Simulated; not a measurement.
# TaF3, a composed functional: a self-consistent calculation at fixed positions

Program: an electronic-structure code (development build), plane waves with its own PAW datasets. The cell is strained, with displaced atoms. It was generated, and needn't be a real material.

## Input

Lengths are in Å, energies in eV and positions fractional. Keys for the starting density, mixing and convergence are left out.

```yaml
crystal:
  lattice:
    - [3.891445, -0.032715, 0.006378]
    - [-0.032715, 3.870496, 0.001108]
    - [0.006378, 0.001108, 3.988028]
  atoms:
    - { symbol: Ta, position: [0.988993, 0.010286, 0.000291] }
    - { symbol: F, position: [0.500119, 0.005025, 0.011241] }
    - { symbol: F, position: [0.998005, 0.509703, 0.957932] }
    - { symbol: F, position: [0.017178, 0.008152, 0.501546] }
kpoints:
  mp_grid: { grid: [5, 5, 5], shift: [0.0, 0.0, 0.0] }
magnetization:
  spin_polarized: false
scf:
  occupations: { method: fermi_dirac, width: 0.016 }
  lower_state_search: "off"
hamiltonian:
  pseudopotentials: { kind: paw }
  xc: { exchange: rpw86, correlation: lda }
basis:
  ecutwfc: 420
```

## Result

- Free energy: -12564.2877 eV per cell, -3141.0719 eV per atom (its zero depends on the PAW datasets)
- Energy extrapolated to zero smearing: -12564.2855 eV per cell
- Valence electrons: 34
- k-points at the start of the run: 63
- Spin: not polarised

Electrons near each atom are the smooth valence density's integral over a sphere (radii in Å: Ta 1.40, F 0.96). The spheres may overlap, only waves up to 11 Å⁻¹ are summed, and the values aren't ionic charges.

| Atom | Electrons |
|---|---|
| Ta 1 | 12.09 |
| F 2 | 6.87 |
| F 3 | 6.87 |
| F 4 | 6.83 |

Long-wave Fourier components of the smooth valence density, as its integral over the cell times exp(-iG·r), in electrons:

| h k l | d, Å | Re | Im |
|---|---|---|---|
| 0 0 1 | 3.988 | 14.3 | 1.21 |
| 1 0 0 | 3.891 | 14.3 | -0.01 |
| 0 1 0 | 3.870 | 14.3 | -0.67 |
| 1 0 1 | 2.790 | 0.63 | 2.84 |
| 1 0 -1 | 2.780 | 0.64 | -0.72 |
| 0 1 1 | 2.778 | 0.85 | -1.68 |
| 0 1 -1 | 2.776 | 1.04 | 1.73 |
| 1 -1 0 | 2.767 | 0.73 | -0.03 |
| 1 1 0 | 2.721 | 0.62 | -0.37 |
| 1 -1 1 | 2.276 | -8.84 | -0.42 |
| 1 -1 -1 | 2.272 | -9.00 | 1.23 |
| 1 1 1 | 2.251 | -8.84 | 0.27 |
| 1 1 -1 | 2.245 | -8.75 | 1.91 |
| 0 0 2 | 1.994 | 15.0 | 1.36 |

This state isn't known to be the ground state.
